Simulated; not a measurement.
# Eu8N4H4, PBE +U: a self-consistent calculation at fixed positions

Program: an electronic-structure code (development build), plane waves with its own PAW datasets. The cell is a known structure type with other elements put in, at an estimated volume. It was generated, and needn't be a real material.

## Input

Lengths are in Å, energies in eV and positions fractional. Keys for the starting density, mixing and convergence are left out.

```yaml
crystal:
  lattice:
    - [0.0, 5.379972, 5.379972]
    - [5.379972, 0.0, 5.379972]
    - [5.379972, 5.379972, 0.0]
  atoms:
    - { symbol: Eu, position: [0.23899, 0.23899, 0.23899] }
    - { symbol: Eu, position: [0.21697, 0.76101, 0.76101] }
    - { symbol: Eu, position: [0.23899, 0.23899, 0.78303] }
    - { symbol: Eu, position: [0.76101, 0.21697, 0.76101] }
    - { symbol: Eu, position: [0.78303, 0.23899, 0.23899] }
    - { symbol: Eu, position: [0.76101, 0.76101, 0.76101] }
    - { symbol: Eu, position: [0.23899, 0.78303, 0.23899] }
    - { symbol: Eu, position: [0.76101, 0.76101, 0.21697] }
    - { symbol: "N", position: [0.0, 0.0, 0.0] }
    - { symbol: "N", position: [0.5, 0.0, 0.0] }
    - { symbol: "N", position: [0.0, 0.0, 0.5] }
    - { symbol: "N", position: [0.0, 0.5, 0.0] }
    - { symbol: H, position: [0.5, 0.5, 0.5] }
    - { symbol: H, position: [0.0, 0.5, 0.5] }
    - { symbol: H, position: [0.5, 0.5, 0.0] }
    - { symbol: H, position: [0.5, 0.0, 0.5] }
kpoints:
  mp_grid: { grid: [3, 3, 3], shift: [0.0, 0.0, 0.0] }
magnetization:
  spin_polarized: false
scf:
  occupations: { method: fermi_dirac, width: 0.0219 }
hamiltonian:
  pseudopotentials: { kind: paw }
  xc: pbe
  hubbard:
    projectors: all-electron-ortho-atomic
    sites: [{ species: Eu, l: f, u_eff: 6.68 }]
basis:
  ecutwfc: 420
```

## Result

- Free energy: -71677.2969 eV per cell, -4479.8311 eV per atom (its zero depends on the PAW datasets)
- Energy extrapolated to zero smearing: -71677.2952 eV per cell
- Valence electrons: 160
- k-points at the start of the run: 4
- Spin: not polarised

Electrons near each atom are the smooth valence density's integral over a sphere (radii in Å: Eu 1.40, N 1.02, H 0.66). The spheres may overlap, only waves up to 11 Å⁻¹ are summed, and the values aren't ionic charges.

| Atom | Electrons |
|---|---|
| Eu 1 | 14.61 |
| Eu 2 | 14.61 |
| Eu 3 | 14.61 |
| Eu 4 | 14.61 |
| Eu 5 | 14.61 |
| Eu 6 | 14.61 |
| Eu 7 | 14.61 |
| Eu 8 | 14.61 |
| N 9 | 4.67 |
| N 10 | 4.67 |
| N 11 | 4.67 |
| N 12 | 4.67 |
| H 13 | 0.57 |
| H 14 | 0.57 |
| H 15 | 0.57 |
| H 16 | 0.57 |

Eigenvalues of the Hubbard occupation matrices (for one spin):

- Eu 1 4f: 0.01 0.01 0.01 0.02 1.00 1.00 1.00
- Eu 2 4f: 0.01 0.01 0.01 0.02 1.00 1.00 1.00
- Eu 3 4f: 0.01 0.01 0.01 0.02 1.00 1.00 1.00
- Eu 4 4f: 0.01 0.01 0.01 0.02 1.00 1.00 1.00
- Eu 5 4f: 0.01 0.01 0.01 0.02 1.00 1.00 1.00
- Eu 6 4f: 0.01 0.01 0.01 0.02 1.00 1.00 1.00
- Eu 7 4f: 0.01 0.01 0.01 0.02 1.00 1.00 1.00
- Eu 8 4f: 0.01 0.01 0.01 0.02 1.00 1.00 1.00

Long-wave Fourier components of the smooth valence density, as its integral over the cell times exp(-iG·r), in electrons:

| h k l | d, Å | Re | Im |
|---|---|---|---|
| 0 0 1 | 6.212 | 19.5 | 0.00 |
| 0 1 0 | 6.212 | 19.5 | 0.00 |
| 1 0 0 | 6.212 | 19.5 | 0.00 |
| 1 1 1 | 6.212 | -19.5 | 0.00 |
| 0 1 -1 | 3.804 | 1.82 | 0.00 |
| 1 0 -1 | 3.804 | 1.82 | 0.00 |
| 1 1 2 | 3.804 | -1.82 | 0.00 |
| 1 2 1 | 3.804 | -1.82 | 0.00 |
| 1 -1 0 | 3.804 | 1.82 | 0.00 |
| 2 1 1 | 3.804 | -1.82 | 0.00 |
| 0 1 2 | 3.244 | 2.98 | 0.00 |
| 0 2 1 | 3.244 | 2.98 | 0.00 |
| 1 0 2 | 3.244 | 2.98 | 0.00 |
| 1 1 -1 | 3.244 | -2.98 | 0.00 |

This state isn't known to be the ground state.
